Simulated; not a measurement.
# Rh6Fe6, PBE: a self-consistent calculation at fixed positions

Program: an electronic-structure code (development build), plane waves with its own PAW datasets. The cell is a slab in vacuum. It was generated, and needn't be a real material.

## Input

Lengths are in Å, energies in eV and positions fractional. Keys for the starting density, mixing and convergence are left out.

```yaml
crystal:
  lattice:
    - [2.992243, 0.0, 0.0]
    - [-0.088039, 6.685062, 0.0]
    - [0.0, 0.0, 24.63920331]
  atoms:
    - { symbol: Rh, position: [0.484102, 0.803461, 0.37575121] }
    - { symbol: Rh, position: [0.461004, 0.206127, 0.43049389] }
    - { symbol: Rh, position: [0.490543, 0.624672, 0.48977551] }
    - { symbol: Rh, position: [0.460573, 0.012232, 0.54302372] }
    - { symbol: Rh, position: [0.464983, 0.412223, 0.59897662] }
    - { symbol: Rh, position: [0.450567, 0.823634, 0.65502131] }
    - { symbol: Fe, position: [0.032762, 0.099568, 0.34497869] }
    - { symbol: Fe, position: [0.986313, 0.503588, 0.40239787] }
    - { symbol: Fe, position: [0.982822, 0.913433, 0.45823804] }
    - { symbol: Fe, position: [0.979208, 0.317539, 0.51764849] }
    - { symbol: Fe, position: [0.962618, 0.710904, 0.57158918] }
    - { symbol: Fe, position: [0.962429, 0.111321, 0.62958247] }
kpoints:
  mp_grid: { grid: [6, 3, 1], shift: [0.0, 0.5, 0.0] }
magnetization:
  spin_polarized: false
scf:
  occupations: { method: cold, width: 0.0248 }
  lower_state_search: "off"
hamiltonian:
  pseudopotentials: { kind: paw }
  xc: pbe
efield:
  axis: 3
  dipole_correction: true
basis:
  ecutwfc: 420
```

## Result

- Free energy: -65287.1948 eV per cell, -5440.5996 eV per atom (its zero depends on the PAW datasets)
- Energy extrapolated to zero smearing: -65287.1938 eV per cell
- Valence electrons: 198
- k-points at the start of the run: 10
- Spin: not polarised

Electrons near each atom are the smooth valence density's integral over a sphere (radii in Å: Rh 1.40, Fe 1.40). The spheres may overlap, only waves up to 11 Å⁻¹ are summed, and the values aren't ionic charges.

| Atom | Electrons |
|---|---|
| Rh 1 | 16.11 |
| Rh 2 | 16.22 |
| Rh 3 | 16.25 |
| Rh 4 | 16.23 |
| Rh 5 | 16.14 |
| Rh 6 | 16.01 |
| Fe 7 | 15.25 |
| Fe 8 | 15.45 |
| Fe 9 | 15.75 |
| Fe 10 | 15.66 |
| Fe 11 | 15.72 |
| Fe 12 | 15.49 |

Long-wave Fourier components of the smooth valence density, as the integral over the cell of the density times exp(-iG·r), in electrons:

| h k l | d, Å | Re | Im |
|---|---|---|---|
| 0 0 1 | 24.639 | -162 | 2.00 |
| 0 0 2 | 12.320 | 77.5 | -2.39 |
| 0 0 3 | 8.213 | 2.60 | 1.22 |
| 0 1 0 | 6.685 | 18.9 | 5.77 |
| 0 1 1 | 6.452 | -14.2 | -4.68 |
| 0 1 -1 | 6.452 | -5.38 | -2.38 |
| 0 0 4 | 6.160 | -38.3 | -0.06 |
| 0 1 2 | 5.876 | -6.09 | 0.40 |
| 0 1 -2 | 5.876 | -11.2 | -2.31 |
| 0 1 3 | 5.185 | 22.3 | 2.36 |
| 0 1 -3 | 5.185 | 14.7 | 4.23 |
| 0 0 5 | 4.928 | 27.3 | 0.29 |
| 0 1 4 | 4.530 | -16.3 | -0.14 |
| 0 1 -4 | 4.530 | -3.28 | -2.71 |

This state isn't known to be the ground state. Spin polarisation was switched off, and a magnetic state may lie much lower.
